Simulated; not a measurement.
# Tl2Ba3Cl2O5, PBE: a self-consistent calculation at fixed positions

Program: an electronic-structure code (development build), plane waves with its own PAW datasets. The cell is strained, with displaced atoms. It was generated, and needn't be a real material.

## Input

Lengths are in Å, energies in eV and positions fractional. Keys for the starting density, mixing and convergence are left out.

```yaml
crystal:
  lattice:
    - [-0.002618, 4.434497, 0.004283]
    - [4.472413, -0.002618, 0.003807]
    - [2.223796, 2.203451, -13.00591]
  atoms:
    - { symbol: Tl, position: [0.582723, 0.593948, 0.834131] }
    - { symbol: Tl, position: [0.43933, 0.372313, 0.161819] }
    - { symbol: Ba, position: [0.037957, 0.964701, 0.008673] }
    - { symbol: Ba, position: [0.128598, 0.18006, 0.663806] }
    - { symbol: Ba, position: [0.843801, 0.750412, 0.322071] }
    - { symbol: Cl, position: [0.729298, 0.655608, 0.576529] }
    - { symbol: Cl, position: [0.27611, 0.323267, 0.423802] }
    - { symbol: O, position: [0.543535, 0.505786, 0.982185] }
    - { symbol: O, position: [0.556649, 0.03611, 0.821222] }
    - { symbol: O, position: [0.100628, 0.572749, 0.823881] }
    - { symbol: O, position: [0.3457, 0.877, 0.190009] }
    - { symbol: O, position: [0.908192, 0.407791, 0.166901] }
kpoints:
  mp_grid: { grid: [4, 4, 2], shift: [0.5, 0.5, 0.0] }
magnetization:
  spin_polarized: false
scf:
  occupations: { method: fermi_dirac }
  lower_state_search: "off"
hamiltonian:
  pseudopotentials: { kind: paw }
  xc: pbe
basis:
  ecutwfc: 420
```

## Result

- Free energy: -45740.2918 eV per cell, -3811.6910 eV per atom (its zero depends on the PAW datasets)
- Energy extrapolated to zero smearing: -45740.2579 eV per cell
- Valence electrons: 100
- k-points at the start of the run: 16
- Spin: not polarised

Electrons near each atom are the smooth valence density's integral over a sphere (radii in Å: Tl 1.40, Ba 1.40, Cl 1.28, O 0.95). The spheres may overlap, only waves up to 11 Å⁻¹ are summed, and the values aren't ionic charges.

| Atom | Electrons |
|---|---|
| Tl 1 | 11.72 |
| Tl 2 | 11.34 |
| Ba 3 | 7.29 |
| Ba 4 | 7.32 |
| Ba 5 | 7.36 |
| Cl 6 | 6.23 |
| Cl 7 | 6.24 |
| O 8 | 5.65 |
| O 9 | 5.60 |
| O 10 | 5.54 |
| O 11 | 5.56 |
| O 12 | 5.58 |

Long-wave Fourier components of the smooth valence density, as its integral over the cell times exp(-iG·r), in electrons:

| h k l | d, Å | Re | Im |
|---|---|---|---|
| 0 0 1 | 13.010 | 17.6 | -0.03 |
| 0 0 2 | 6.505 | -12.6 | -0.33 |
| 0 1 0 | 4.409 | -17.1 | 2.15 |
| 0 1 1 | 4.407 | -9.09 | 1.91 |
| 1 0 0 | 4.373 | -9.89 | -0.94 |
| 1 0 1 | 4.370 | -13.9 | -1.78 |
| 0 0 3 | 4.337 | -18.8 | 1.74 |
| 0 1 -1 | 3.978 | 0.17 | 0.94 |
| 0 1 2 | 3.972 | -10.6 | -3.96 |
| 1 0 -1 | 3.951 | -4.48 | 1.53 |
| 1 0 2 | 3.945 | -1.73 | -3.17 |
| 0 1 -2 | 3.395 | 11.0 | 0.83 |
| 0 1 3 | 3.389 | 4.50 | 0.24 |
| 1 0 -2 | 3.378 | 7.34 | 5.03 |

This state isn't known to be the ground state.
